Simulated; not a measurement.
# VF6Cs2Tl, LDA: a self-consistent calculation at fixed positions

Program: an electronic-structure code (development build), plane waves with its own PAW datasets. The cell matches entry 1534151 of the Crystallography Open Database, at 0.982 times its volume per atom.

## Input

Lengths are in Å, energies in eV and positions fractional. Keys for the starting density, mixing and convergence are left out.

```yaml
crystal:
  lattice:
    - [0.0, 4.589199, 4.589199]
    - [4.589199, 0.0, 4.589199]
    - [4.589199, 4.589199, 0.0]
  atoms:
    - { symbol: V, position: [0.0, 0.0, 0.0] }
    - { symbol: F, position: [0.79, 0.21, 0.21] }
    - { symbol: F, position: [0.21, 0.79, 0.21] }
    - { symbol: F, position: [0.21, 0.79, 0.79] }
    - { symbol: F, position: [0.79, 0.21, 0.79] }
    - { symbol: F, position: [0.21, 0.21, 0.79] }
    - { symbol: F, position: [0.79, 0.79, 0.21] }
    - { symbol: Cs, position: [0.25, 0.25, 0.25] }
    - { symbol: Cs, position: [0.75, 0.75, 0.75] }
    - { symbol: Tl, position: [0.5, 0.5, 0.5] }
kpoints:
  mp_grid: { grid: [4, 4, 4], shift: [0.0, 0.0, 0.0] }
magnetization:
  spin_polarized: true
  magnetic_field: 123.91
scf:
  occupations: { method: fermi_dirac }
hamiltonian:
  pseudopotentials: { kind: paw }
  xc: lda
basis:
  ecutwfc: 420
```

## Result

- Free energy: -29789.2197 eV per cell, -2978.9220 eV per atom (its zero depends on the PAW datasets)
- Energy extrapolated to zero smearing: -29789.1253 eV per cell
- Valence electrons: 86
- k-points at the start of the run: 8
- Spin: collinear
- Total spin moment of the cell: about 2.0 μB

Electrons near each atom are the smooth valence density's integral over a sphere (radii in Å: V 1.40, F 0.96, Cs 1.40, Tl 1.40). The spheres may overlap, only waves up to 11 Å⁻¹ are summed, and the values aren't ionic charges. The spin moments are the program's own, from other spheres that don't overlap.

| Atom | Electrons | Spin moment, μB |
|---|---|---|
| V 1 | 13.16 | 1.47 |
| F 2 | 6.68 | 0.01 |
| F 3 | 6.68 | 0.01 |
| F 4 | 6.68 | 0.01 |
| F 5 | 6.68 | 0.01 |
| F 6 | 6.68 | 0.01 |
| F 7 | 6.68 | 0.01 |
| Cs 8 | 6.67 | 0.00 |
| Cs 9 | 6.67 | 0.00 |
| Tl 10 | 11.15 | 0.00 |

Long-wave Fourier components of the smooth valence density, as its integral over the cell times exp(-iG·r), in electrons:

| h k l | d, Å | Re | Im |
|---|---|---|---|
| 0 0 1 | 5.299 | 10.4 | 0.00 |
| 0 1 0 | 5.299 | 10.4 | 0.00 |
| 1 0 0 | 5.299 | 10.4 | 0.00 |
| 1 1 1 | 5.299 | 10.4 | 0.00 |
| 0 1 1 | 4.589 | 23.4 | 0.00 |
| 1 0 1 | 4.589 | 23.4 | 0.00 |
| 1 1 0 | 4.589 | 23.4 | 0.00 |
| 0 1 -1 | 3.245 | 14.4 | 0.00 |
| 1 0 -1 | 3.245 | 14.4 | 0.00 |
| 1 1 2 | 3.245 | 14.4 | 0.00 |
| 1 2 1 | 3.245 | 14.4 | 0.00 |
| 1 -1 0 | 3.245 | 14.4 | 0.00 |
| 2 1 1 | 3.245 | 14.4 | 0.00 |
| 0 1 2 | 2.767 | -0.56 | 0.00 |

This state isn't known to be the ground state.
